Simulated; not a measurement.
# Mg15S16, r2SCAN: a self-consistent calculation at fixed positions

Program: an electronic-structure code (development build), plane waves with its own PAW datasets. The cell is a crystal's, with a point defect. It was generated, and needn't be a real material.

## Input

Lengths are in Å, energies in eV and positions fractional. Keys for the starting density, mixing and convergence are left out.

```yaml
crystal:
  lattice:
    - [-5.18757906, 5.18757906, 5.18757906]
    - [5.18757906, -5.18757906, 5.18757906]
    - [5.18757906, 5.18757906, -5.18757906]
  atoms:
    - { symbol: Mg, position: [0.0, 0.25, 0.75] }
    - { symbol: Mg, position: [0.0, 0.5, 0.5] }
    - { symbol: Mg, position: [0.0, 0.75, 0.25] }
    - { symbol: Mg, position: [0.25, 0.0, 0.75] }
    - { symbol: Mg, position: [0.25, 0.25, 0.5] }
    - { symbol: Mg, position: [0.25, 0.5, 0.25] }
    - { symbol: Mg, position: [0.25, 0.75, 0.0] }
    - { symbol: Mg, position: [0.5, 0.0, 0.5] }
    - { symbol: Mg, position: [0.5, 0.25, 0.25] }
    - { symbol: Mg, position: [0.5, 0.5, 0.0] }
    - { symbol: Mg, position: [0.5, 0.75, 0.75] }
    - { symbol: Mg, position: [0.75, 0.0, 0.25] }
    - { symbol: Mg, position: [0.75, 0.25, 0.0] }
    - { symbol: Mg, position: [0.75, 0.5, 0.75] }
    - { symbol: Mg, position: [0.75, 0.75, 0.5] }
    - { symbol: S, position: [0.5, 0.5, 0.5] }
    - { symbol: S, position: [0.5, 0.75, 0.25] }
    - { symbol: S, position: [0.5, 0.0, 0.0] }
    - { symbol: S, position: [0.5, 0.25, 0.75] }
    - { symbol: S, position: [0.75, 0.5, 0.25] }
    - { symbol: S, position: [0.75, 0.75, 0.0], spin: 0.3333 }
    - { symbol: S, position: [0.75, 0.0, 0.75], spin: 0.3333 }
    - { symbol: S, position: [0.75, 0.25, 0.5] }
    - { symbol: S, position: [0.0, 0.5, 0.0] }
    - { symbol: S, position: [0.0, 0.75, 0.75], spin: 0.3333 }
    - { symbol: S, position: [0.0, 0.0, 0.5] }
    - { symbol: S, position: [0.0, 0.25, 0.25], spin: 0.3333 }
    - { symbol: S, position: [0.25, 0.5, 0.75] }
    - { symbol: S, position: [0.25, 0.75, 0.5] }
    - { symbol: S, position: [0.25, 0.0, 0.25], spin: 0.3333 }
    - { symbol: S, position: [0.25, 0.25, 0.0], spin: 0.3333 }
kpoints:
  mp_grid: { grid: [3, 3, 3], shift: [0.0, 0.0, 0.0] }
magnetization:
  spin_polarized: true
scf:
  occupations: { method: fermi_dirac }
hamiltonian:
  pseudopotentials: { kind: paw }
  xc: r2scan
basis:
  ecutwfc: 500
```

## Result

- Free energy: -43436.7734 eV per cell, -1401.1862 eV per atom (its zero depends on the PAW datasets)
- Energy extrapolated to zero smearing: -43436.5854 eV per cell
- Valence electrons: 246
- k-points at the start of the run: 4
- Spin: collinear, with every site's spin moment under 0.01 μB

Electrons near each atom are the smooth valence density's integral over a sphere (radii in Å: Mg 1.40, S 1.32). The spheres may overlap, only waves up to 11 Å⁻¹ are summed, and the values aren't ionic charges.

| Atom | Electrons |
|---|---|
| Mg 1 | 8.94 |
| Mg 2 | 8.97 |
| Mg 3 | 8.94 |
| Mg 4 | 8.94 |
| Mg 5 | 8.94 |
| Mg 6 | 8.94 |
| Mg 7 | 8.94 |
| Mg 8 | 8.97 |
| Mg 9 | 8.94 |
| Mg 10 | 8.97 |
| Mg 11 | 8.94 |
| Mg 12 | 8.94 |
| Mg 13 | 8.94 |
| Mg 14 | 8.94 |
| Mg 15 | 8.94 |
| S 16 | 5.51 |
| S 17 | 5.50 |
| S 18 | 5.51 |
| S 19 | 5.50 |
| S 20 | 5.50 |
| S 21 | 5.41 |
| S 22 | 5.41 |
| S 23 | 5.50 |
| S 24 | 5.51 |
| S 25 | 5.41 |
| S 26 | 5.51 |
| S 27 | 5.41 |
| S 28 | 5.50 |
| S 29 | 5.50 |
| S 30 | 5.41 |
| S 31 | 5.41 |

Long-wave Fourier components of the smooth valence density, as its integral over the cell times exp(-iG·r), in electrons:

| h k l | d, Å | Re | Im |
|---|---|---|---|
| 1 0 0 | 7.336 | -9.06 | 0.00 |
| 0 0 1 | 7.336 | -9.06 | 0.00 |
| 0 1 0 | 7.336 | -9.06 | 0.00 |
| 0 1 -1 | 7.336 | -9.06 | 0.00 |
| 1 0 -1 | 7.336 | -9.06 | 0.00 |
| 1 -1 0 | 7.336 | -9.06 | 0.00 |
| 1 1 -1 | 5.188 | -8.37 | 0.00 |
| 1 -1 1 | 5.188 | -8.37 | 0.00 |
| 1 -1 -1 | 5.188 | -8.37 | 0.00 |
| 1 1 0 | 4.236 | -8.04 | 0.00 |
| 0 1 -2 | 4.236 | -8.04 | 0.00 |
| 0 2 -1 | 4.236 | -8.04 | 0.00 |
| 1 0 1 | 4.236 | -8.04 | 0.00 |
| 1 1 -2 | 4.236 | -8.04 | 0.00 |

This state isn't known to be the ground state.
